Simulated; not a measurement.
# W2C4, r2SCAN +U with spin-orbit coupling: a self-consistent calculation at fixed positions

Program: an electronic-structure code (development build), plane waves with its own PAW datasets. The cell is a known structure type with other elements put in, at an estimated volume. It was generated, and needn't be a real material.

## Input

Lengths are in Å, energies in eV and positions fractional. Keys for the starting density, mixing and convergence are left out.

```yaml
crystal:
  lattice:
    - [0.0, 3.296401, 0.0]
    - [3.296401, 0.0, 0.0]
    - [3.296402, 3.296402, -5.563868]
  atoms:
    - { symbol: W, position: [0.0, 0.0, 0.0], spin: 1, spin_axis: [-0.20885, -0.38079, -0.90077] }
    - { symbol: W, position: [0.0, 0.0, 0.5], spin: 1, spin_axis: [-0.20885, -0.38079, -0.90077] }
    - { symbol: C, position: [0.3957, 0.3957, 0.1043] }
    - { symbol: C, position: [0.3957, 0.3957, 0.6043] }
    - { symbol: C, position: [0.6043, 0.6043, 0.3957] }
    - { symbol: C, position: [0.6043, 0.6043, 0.8957] }
kpoints:
  mp_grid: { grid: [6, 6, 3], shift: [0.0, 0.0, 0.0] }
magnetization:
  noncollinear: true
  spin_orbit: true
scf:
  occupations: { method: fermi_dirac }
hamiltonian:
  pseudopotentials: { kind: paw_fr }
  xc: r2scan
  hubbard:
    projectors: all-electron-ortho-atomic
    sites: [{ species: W, l: d, u_eff: 2.92 }]
basis:
  ecutwfc: 500
```

## Result

- Free energy: -21737.4052 eV per cell, -3622.9009 eV per atom (its zero depends on the PAW datasets)
- Energy extrapolated to zero smearing: -21737.3910 eV per cell
- Valence electrons: 44
- k-points at the start of the run: 56
- Spin: spinor wavefunctions
- Total spin moment of the cell: about (-0.8, -1.5, -3.6) μB

Electrons near each atom are the smooth valence density's integral over a sphere (radii in Å: W 1.40, C 1.06). The spheres may overlap, only waves up to 11 Å⁻¹ are summed, and the values aren't ionic charges. The spin moments are the program's own, under a smooth weight round each atom that overlaps its neighbours', so an atom can show some of a neighbour's spin and they needn't add up to the total.

| Atom | Electrons | Spin moment (x, y, z), μB |
|---|---|---|
| W 1 | 12.50 | -0.29, -0.53, -1.25 |
| W 2 | 12.50 | -0.29, -0.53, -1.25 |
| C 3 | 4.77 | -0.04, -0.07, -0.17 |
| C 4 | 4.77 | -0.04, -0.07, -0.17 |
| C 5 | 4.77 | -0.04, -0.07, -0.17 |
| C 6 | 4.77 | -0.04, -0.07, -0.17 |

Eigenvalues of the Hubbard occupation matrices (spin and orbital together):

- W 1 5d: 0.20 0.22 0.25 0.28 0.30 0.31 0.36 0.88 0.89 0.99
- W 2 5d: 0.20 0.22 0.25 0.28 0.30 0.31 0.36 0.88 0.89 0.99

Long-wave Fourier components of the smooth valence density, as its integral over the cell times exp(-iG·r), in electrons:

| h k l | d, Å | Re | Im |
|---|---|---|---|
| 0 1 2 | 2.836 | 6.72 | 0.00 |
| 1 0 2 | 2.836 | 6.72 | 0.00 |
| 0 1 0 | 2.836 | 6.72 | 0.00 |
| 1 0 0 | 2.836 | 6.72 | 0.00 |
| 0 0 2 | 2.782 | 15.2 | 0.00 |
| 1 -1 0 | 2.331 | 17.5 | 0.00 |
| 1 1 2 | 2.331 | 17.5 | 0.00 |
| 1 1 4 | 1.787 | 7.29 | 0.00 |
| 1 -1 2 | 1.787 | 7.29 | 0.00 |
| 1 -1 -2 | 1.787 | 7.29 | 0.00 |
| 1 1 0 | 1.787 | 7.29 | 0.00 |
| 0 2 2 | 1.648 | 8.36 | 0.00 |
| 2 0 2 | 1.648 | 8.36 | 0.00 |
| 0 1 4 | 1.616 | 5.35 | 0.00 |

This state isn't known to be the ground state.
